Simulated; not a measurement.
# AgCd, r2SCAN: a self-consistent calculation at fixed positions

Program: an electronic-structure code (development build), plane waves with its own PAW datasets. The cell is strained, with displaced atoms. It was generated, and needn't be a real material.

## Input

Lengths are in Å, energies in eV and positions fractional. Keys for the starting density, mixing and convergence are left out.

```yaml
crystal:
  lattice:
    - [3.315448, -0.084155, -0.00147]
    - [-0.084155, 3.197174, -0.04296]
    - [-0.00147, -0.04296, 3.337853]
  atoms:
    - { symbol: Ag, position: [0.025309, 0.045733, 0.031961] }
    - { symbol: Cd, position: [0.45602, 0.502232, 0.494732] }
kpoints:
  mp_grid: { grid: [5, 6, 5], shift: [0.5, 0.5, 0.5] }
magnetization:
  spin_polarized: false
scf:
  occupations: { method: fermi_dirac, width: 0.1235 }
  lower_state_search: "off"
hamiltonian:
  pseudopotentials: { kind: paw }
  xc: r2scan
basis:
  ecutwfc: 500
```

## Result

- Free energy: -15871.9136 eV per cell, -7935.9568 eV per atom (its zero depends on the PAW datasets)
- Energy extrapolated to zero smearing: -15871.9010 eV per cell
- Valence electrons: 39
- k-points at the start of the run: 75
- Spin: not polarised

Electrons near each atom are the smooth valence density's integral over a sphere (radii in Å: Ag 1.40, Cd 1.40). The spheres may overlap, only waves up to 11 Å⁻¹ are summed, and the values aren't ionic charges.

| Atom | Electrons |
|---|---|
| Ag 1 | 18.22 |
| Cd 2 | 18.91 |

Long-wave Fourier components of the smooth valence density, as its integral over the cell times exp(-iG·r), in electrons:

| h k l | d, Å | Re | Im |
|---|---|---|---|
| 0 0 1 | 3.337 | -1.08 | -3.20 |
| 1 0 0 | 3.312 | -0.44 | -6.08 |
| 0 1 0 | 3.193 | -1.35 | -3.57 |
| 1 -1 0 | 2.361 | 20.7 | 4.47 |
| 1 0 -1 | 2.353 | 20.9 | 3.08 |
| 1 0 1 | 2.349 | 20.0 | -0.23 |
| 0 1 -1 | 2.338 | 21.0 | -1.39 |
| 0 1 1 | 2.277 | 19.3 | -4.40 |
| 1 1 0 | 2.242 | 18.8 | -1.44 |
| 1 -1 1 | 1.944 | -0.44 | -3.42 |
| 1 -1 -1 | 1.911 | -1.02 | 0.32 |
| 1 1 -1 | 1.878 | -0.89 | -3.80 |
| 1 1 1 | 1.844 | -2.03 | -6.90 |
| 0 0 2 | 1.669 | 12.9 | -1.98 |

This state isn't known to be the ground state.
